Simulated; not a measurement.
# F2S2Hg2, PBE0: a self-consistent calculation at fixed positions

Program: an electronic-structure code (development build), plane waves with its own PAW datasets. The cell is a known structure type with other elements put in, then strained and with its atoms displaced. It was generated, and needn't be a real material.

## Input

Lengths are in Å, energies in eV and positions fractional. Keys for the starting density, mixing and convergence are left out.

```yaml
crystal:
  lattice:
    - [3.963852, -0.077965, 0.049528]
    - [-0.077965, 3.86002, 0.043909]
    - [0.0862, 0.076422, 6.861188]
  atoms:
    - { symbol: F, position: [0.754316, 0.249306, 0.994319] }
    - { symbol: F, position: [0.250766, 0.763442, 0.00388] }
    - { symbol: S, position: [0.249472, 0.245229, 0.642309] }
    - { symbol: S, position: [0.741577, 0.75185, 0.351735] }
    - { symbol: Hg, position: [0.250001, 0.258869, 0.232986] }
    - { symbol: Hg, position: [0.746616, 0.749656, 0.765359] }
kpoints:
  mp_grid: { grid: [3, 3, 2], shift: [0, 0, 0] }
magnetization:
  spin_polarized: false
scf:
  occupations: { method: fermi_dirac, width: 0.0131 }
hamiltonian:
  pseudopotentials: { kind: paw }
  xc: pbe0
basis:
  ecutwfc: 420
```

## Result

The hybrid ran on the mesh above. Its free energy and density were then corrected to a 5×5×3 mesh, by adding the change that a PBE run showed between the two meshes.

- Free energy: -31044.6811 eV per cell, -5174.1135 eV per atom (its zero depends on the PAW datasets)
- Valence electrons: 66
- k-points at the start of the run: 10
- Spin: not polarised

Electrons near each atom are the smooth valence density's integral over a sphere (radii in Å: F 0.96, S 1.32, Hg 1.40). The spheres may overlap, only waves up to 11 Å⁻¹ are summed, and the values aren't ionic charges.

| Atom | Electrons |
|---|---|
| F 1 | 6.67 |
| F 2 | 6.67 |
| S 3 | 4.97 |
| S 4 | 4.97 |
| Hg 5 | 18.26 |
| Hg 6 | 18.25 |

Long-wave Fourier components of the smooth valence density, as its integral over the cell times exp(-iG·r), in electrons:

| h k l | d, Å | Re | Im |
|---|---|---|---|
| 0 0 1 | 6.858 | 10.9 | -0.02 |
| 1 0 0 | 3.961 | -0.36 | -0.01 |
| 0 1 0 | 3.857 | -0.17 | 0.00 |
| 1 0 1 | 3.469 | -22.8 | -0.20 |
| 0 0 2 | 3.429 | -16.7 | -0.21 |
| 0 1 1 | 3.396 | -21.6 | 0.69 |
| 1 0 -1 | 3.392 | 22.8 | 0.09 |
| 0 1 -1 | 3.329 | 22.0 | -0.82 |
| 1 -1 0 | 2.821 | 17.3 | 0.71 |
| 1 1 0 | 2.709 | -16.5 | -0.36 |
| 1 0 2 | 2.626 | -8.21 | -0.32 |
| 1 -1 1 | 2.610 | -9.71 | -0.27 |
| 1 -1 -1 | 2.607 | -10.7 | -0.13 |
| 0 1 2 | 2.593 | -6.16 | -0.14 |

This state isn't known to be the ground state.
